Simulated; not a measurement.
# SbN2Ca6, a composed functional: a self-consistent calculation at fixed positions

Program: an electronic-structure code (development build), plane waves with its own PAW datasets. The cell is a crystal's, with a point defect. It was generated, and needn't be a real material.

## Input

Lengths are in Å, energies in eV and positions fractional. Keys for the starting density, mixing and convergence are left out.

```yaml
crystal:
  lattice:
    - [9.959094, -0.084656, -0.022242]
    - [-0.042328, 5.014217, -0.014872]
    - [-0.011121, -0.014872, 5.011882]
  atoms:
    - { symbol: Sb, position: [0.752473, 0.499642, 0.494401] }
    - { symbol: "N", position: [0.004986, 0.993336, 0.004208] }
    - { symbol: "N", position: [0.500178, 0.98774, 0.998928] }
    - { symbol: Ca, position: [0.001956, 0.493504, 0.512045] }
    - { symbol: Ca, position: [0.498343, 0.495515, 0.489807] }
    - { symbol: Ca, position: [0.253559, 0.991057, 0.496971] }
    - { symbol: Ca, position: [0.751932, 0.005751, 0.501981] }
    - { symbol: Ca, position: [0.254647, 0.510352, 0.005374] }
    - { symbol: Ca, position: [0.756701, 0.49914, 0.002903] }
kpoints:
  mp_grid: { grid: [2, 4, 4], shift: [0.0, 0.5, 0.5] }
magnetization:
  spin_polarized: false
scf:
  occupations: { method: fermi_dirac, width: 0.0672 }
  lower_state_search: "off"
hamiltonian:
  pseudopotentials: { kind: paw }
  xc: { exchange: { pbe: 0.51, rpbe: 0.49 }, correlation: pbe }
basis:
  ecutwfc: 420
```

## Result

- Free energy: -18162.6086 eV per cell, -2018.0676 eV per atom (its zero depends on the PAW datasets)
- Energy extrapolated to zero smearing: -18162.5729 eV per cell
- Valence electrons: 85
- k-points at the start of the run: 16
- Spin: not polarised

Electrons near each atom are the smooth valence density's integral over a sphere (radii in Å: Sb 1.40, N 1.02, Ca 1.40). The spheres may overlap, only waves up to 11 Å⁻¹ are summed, and the values aren't ionic charges.

| Atom | Electrons |
|---|---|
| Sb 1 | 14.07 |
| N 2 | 4.25 |
| N 3 | 4.25 |
| Ca 4 | 8.59 |
| Ca 5 | 8.56 |
| Ca 6 | 8.35 |
| Ca 7 | 8.78 |
| Ca 8 | 8.35 |
| Ca 9 | 8.79 |

Long-wave Fourier components of the smooth valence density, as its integral over the cell times exp(-iG·r), in electrons:

| h k l | d, Å | Re | Im |
|---|---|---|---|
| 1 0 0 | 9.958 | 0.25 | 13.9 |
| 0 1 0 | 5.014 | -18.6 | 0.59 |
| 0 0 1 | 5.012 | -18.6 | -0.89 |
| 2 0 0 | 4.979 | -18.6 | 1.69 |
| 1 -1 0 | 4.509 | -1.56 | -11.4 |
| 1 0 -1 | 4.485 | -0.09 | -12.5 |
| 1 0 1 | 4.469 | 0.06 | -10.7 |
| 1 1 0 | 4.448 | 0.86 | -11.9 |
| 2 -1 0 | 3.563 | 5.67 | -0.59 |
| 0 1 -1 | 3.555 | 5.67 | 0.68 |
| 2 0 -1 | 3.540 | 5.66 | -0.82 |
| 0 1 1 | 3.534 | 5.71 | 1.68 |
| 2 0 1 | 3.524 | 5.74 | 0.63 |
| 2 1 0 | 3.503 | 5.57 | -1.44 |

This state isn't known to be the ground state.
